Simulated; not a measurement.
# SrHGeGa, PBE: a self-consistent calculation at fixed positions

Program: an electronic-structure code (development build), plane waves with its own PAW datasets. The cell is strained, with displaced atoms. It was generated, and needn't be a real material.

## Input

Lengths are in Å, energies in eV and positions fractional. Keys for the starting density, mixing and convergence are left out.

```yaml
crystal:
  lattice:
    - [4.207754, -0.068943, -0.068417]
    - [-2.163583, 3.465484, -0.014618]
    - [-0.080522, -0.066355, 4.85323]
  atoms:
    - { symbol: Sr, position: [0.951832, 0.003176, 0.009578] }
    - { symbol: H, position: [0.602292, 0.301714, 0.901235] }
    - { symbol: Ge, position: [0.285677, 0.613205, 0.451584] }
    - { symbol: Ga, position: [0.710633, 0.363551, 0.558416] }
kpoints:
  mp_grid: { grid: [5, 5, 4], shift: [0.0, 0.5, 0.0] }
magnetization:
  spin_polarized: false
scf:
  occupations: { method: fermi_dirac }
  lower_state_search: "off"
hamiltonian:
  pseudopotentials: { kind: paw }
  xc: pbe
basis:
  ecutwfc: 420
```

## Result

- Free energy: -11639.0531 eV per cell, -2909.7633 eV per atom (its zero depends on the PAW datasets)
- Energy extrapolated to zero smearing: -11639.0465 eV per cell
- Valence electrons: 38
- k-points at the start of the run: 51
- Spin: not polarised

Electrons near each atom are the smooth valence density's integral over a sphere (radii in Å: Sr 1.40, H 0.66, Ge 1.40, Ga 1.40). The spheres may overlap, only waves up to 11 Å⁻¹ are summed, and the values aren't ionic charges.

| Atom | Electrons |
|---|---|
| Sr 1 | 8.11 |
| H 2 | 0.69 |
| Ge 3 | 13.31 |
| Ga 4 | 12.48 |

Long-wave Fourier components of the smooth valence density, as its integral over the cell times exp(-iG·r), in electrons:

| h k l | d, Å | Re | Im |
|---|---|---|---|
| 0 0 1 | 4.850 | -14.0 | 0.46 |
| 1 -1 0 | 3.640 | -5.69 | 2.39 |
| 1 0 0 | 3.530 | -0.17 | 1.28 |
| 0 1 0 | 3.429 | -9.21 | -1.37 |
| 1 -1 -1 | 2.931 | 7.48 | 0.51 |
| 1 0 -1 | 2.914 | 14.0 | 3.21 |
| 1 -1 1 | 2.892 | 18.6 | -1.22 |
| 0 1 -1 | 2.838 | 11.7 | 0.05 |
| 1 0 1 | 2.798 | 1.58 | 1.66 |
| 0 1 1 | 2.762 | 20.4 | -0.53 |
| 0 0 2 | 2.425 | 16.4 | -0.37 |
| 2 -1 0 | 2.102 | 16.5 | 1.24 |
| 1 0 -2 | 2.040 | -8.84 | 0.51 |
| 1 -2 0 | 2.038 | 16.6 | -1.15 |

This state isn't known to be the ground state.
